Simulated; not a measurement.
# Al2Ag4Sc2TbTe, a composed functional: a self-consistent calculation at fixed positions

Program: an electronic-structure code (development build), plane waves with its own PAW datasets. The cell is a stack of two films. It was generated, and needn't be a real material.

## Input

Lengths are in Å, energies in eV and positions fractional. Keys for the starting density, mixing and convergence are left out.

```yaml
crystal:
  lattice:
    - [4.315819, 0.046328, -0.059293]
    - [2.117788, -3.778056, -0.035139]
    - [-0.160541, 0.017171, 12.465293]
  atoms:
    - { symbol: Al, position: [0.337542, 0.945971, 0.294871] }
    - { symbol: Al, position: [0.600755, 0.382238, 0.624682] }
    - { symbol: Ag, position: [0.336135, 0.037507, 0.042089] }
    - { symbol: Ag, position: [0.641742, 0.323586, 0.375314] }
    - { symbol: Ag, position: [0.939379, 0.711476, 0.201757] }
    - { symbol: Ag, position: [0.3433, 0.075979, 0.557812] }
    - { symbol: Sc, position: [0.628016, 0.399688, 0.134668] }
    - { symbol: Sc, position: [0.929383, 0.800906, 0.477411] }
    - { symbol: Tb, position: [0.681846, 0.415948, 0.879924] }
    - { symbol: Te, position: [0.025767, 0.740338, 0.738623] }
kpoints:
  mp_grid: { grid: [5, 5, 2], shift: [0.5, 0.5, 0.5] }
magnetization:
  spin_polarized: false
scf:
  occupations: { method: fermi_dirac }
  lower_state_search: "off"
hamiltonian:
  pseudopotentials: { kind: paw }
  xc: { exchange: { b88: 0.3, rpw86: 0.7 }, correlation: pbe }
basis:
  ecutwfc: 420
```

## Result

- Free energy: -52921.7966 eV per cell, -5292.1797 eV per atom (its zero depends on the PAW datasets)
- Energy extrapolated to zero smearing: -52921.3781 eV per cell
- Valence electrons: 139
- k-points at the start of the run: 25
- Spin: not polarised

Electrons near each atom are the smooth valence density's integral over a sphere (radii in Å: Al 1.40, Ag 1.40, Sc 1.40, Tb 1.40, Te 1.40). The spheres may overlap, only waves up to 11 Å⁻¹ are summed, and the values aren't ionic charges.

| Atom | Electrons |
|---|---|
| Al 1 | 2.18 |
| Al 2 | 2.39 |
| Ag 3 | 18.17 |
| Ag 4 | 18.31 |
| Ag 5 | 18.32 |
| Ag 6 | 18.44 |
| Sc 7 | 9.79 |
| Sc 8 | 9.86 |
| Tb 9 | 16.89 |
| Te 10 | 14.26 |

Long-wave Fourier components of the smooth valence density, as its integral over the cell times exp(-iG·r), in electrons:

| h k l | d, Å | Re | Im |
|---|---|---|---|
| 0 0 1 | 12.462 | -0.92 | -11.2 |
| 0 0 2 | 6.231 | 7.04 | -5.79 |
| 0 0 3 | 4.154 | -16.2 | -5.49 |
| 0 1 0 | 3.801 | 1.29 | -2.23 |
| 1 0 0 | 3.787 | -5.65 | 11.0 |
| 1 1 0 | 3.718 | 2.20 | 6.03 |
| 1 0 -1 | 3.645 | -13.9 | -0.50 |
| 0 1 -1 | 3.639 | -7.16 | -1.69 |
| 0 1 1 | 3.632 | -11.2 | 3.95 |
| 1 0 1 | 3.601 | 7.25 | 4.61 |
| 1 1 -1 | 3.587 | -4.05 | -16.5 |
| 1 1 1 | 3.539 | 8.92 | -15.6 |
| 1 0 -2 | 3.268 | 2.32 | -10.4 |
| 0 1 -2 | 3.249 | 9.83 | 0.38 |

This state isn't known to be the ground state.
